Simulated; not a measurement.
# CrO2H, a composed functional: a self-consistent calculation at fixed positions

Program: an electronic-structure code (development build), plane waves with its own PAW datasets. The cell matches entry 9012133 of the Crystallography Open Database, at 0.979 times its volume per atom.

## Input

Lengths are in Å, energies in eV and positions fractional. Keys for the starting density, mixing and convergence are left out.

```yaml
crystal:
  lattice:
    - [2.963938, 0.0, 0.0]
    - [-1.481969, 2.56685, 0.0]
    - [0.0, -1.71123, 4.461626]
  atoms:
    - { symbol: Cr, position: [0.0, 0.0, 0.0], spin: 3.0 }
    - { symbol: O, position: [0.6, 0.2, 0.8] }
    - { symbol: O, position: [0.4091, 0.8182, 0.2273] }
    - { symbol: H, position: [0.4868, 0.9736, 0.4604] }
kpoints:
  mp_grid: { grid: [4, 5, 2], shift: [0, 0, 0] }
magnetization:
  spin_polarized: true
scf:
  occupations: { method: methfessel_paxton, width: 0.011 }
hamiltonian:
  pseudopotentials: { kind: paw }
  xc: { exchange: pbe, correlation: pbe, exx: { coeff: 0.424 } }
basis:
  ecutwfc: 420
```

## Result

The hybrid ran on the mesh above. Its free energy and density were then corrected to a 7×7×4 mesh, by adding the change that a PBE run showed between the two meshes.

- Free energy: -4530.0866 eV per cell, -1132.5217 eV per atom (its zero depends on the PAW datasets)
- Valence electrons: 27
- Spin: collinear
- Total spin moment of the cell: about 3.0 μB

Electrons near each atom are the smooth valence density's integral over a sphere (radii in Å: Cr 1.40, O 0.95, H 0.66). The spheres may overlap, only waves up to 11 Å⁻¹ are summed, and the values aren't ionic charges. The spin moments are the program's own, from other spheres that don't overlap.

| Atom | Electrons | Spin moment, μB |
|---|---|---|
| Cr 1 | 14.28 | 2.46 |
| O 2 | 5.89 | 0.01 |
| O 3 | 5.99 | 0.00 |
| H 4 | 0.90 | 0.01 |

Long-wave Fourier components of the smooth valence density, as the integral over the cell of the density times exp(-iG·r), in electrons:

| h k l | d, Å | Re | Im |
|---|---|---|---|
| 0 0 1 | 4.462 | 13.0 | -0.34 |
| 0 1 -1 | 2.521 | 1.17 | -0.17 |
| 1 0 0 | 2.521 | 1.17 | 0.17 |
| 1 -1 0 | 2.521 | 1.17 | -0.17 |
| 0 1 0 | 2.397 | 11.0 | -0.11 |
| 1 0 -1 | 2.397 | 11.0 | 0.11 |
| 1 -1 1 | 2.397 | 11.0 | -0.11 |
| 0 0 2 | 2.231 | 1.42 | 1.24 |
| 0 1 -2 | 2.037 | 2.44 | -0.67 |
| 1 0 1 | 2.037 | 2.44 | 0.67 |
| 1 -1 -1 | 2.037 | 2.44 | -0.67 |
| 1 -1 2 | 1.853 | 11.2 | -0.92 |
| 0 1 1 | 1.853 | 11.2 | -0.92 |
| 1 0 -2 | 1.853 | 11.2 | 0.92 |

This state isn't known to be the ground state. The atoms' spin moments are those before the correction to the finer mesh. A hybrid can settle in a wrong state on a partly filled d or f shell, so these values are doubtful.
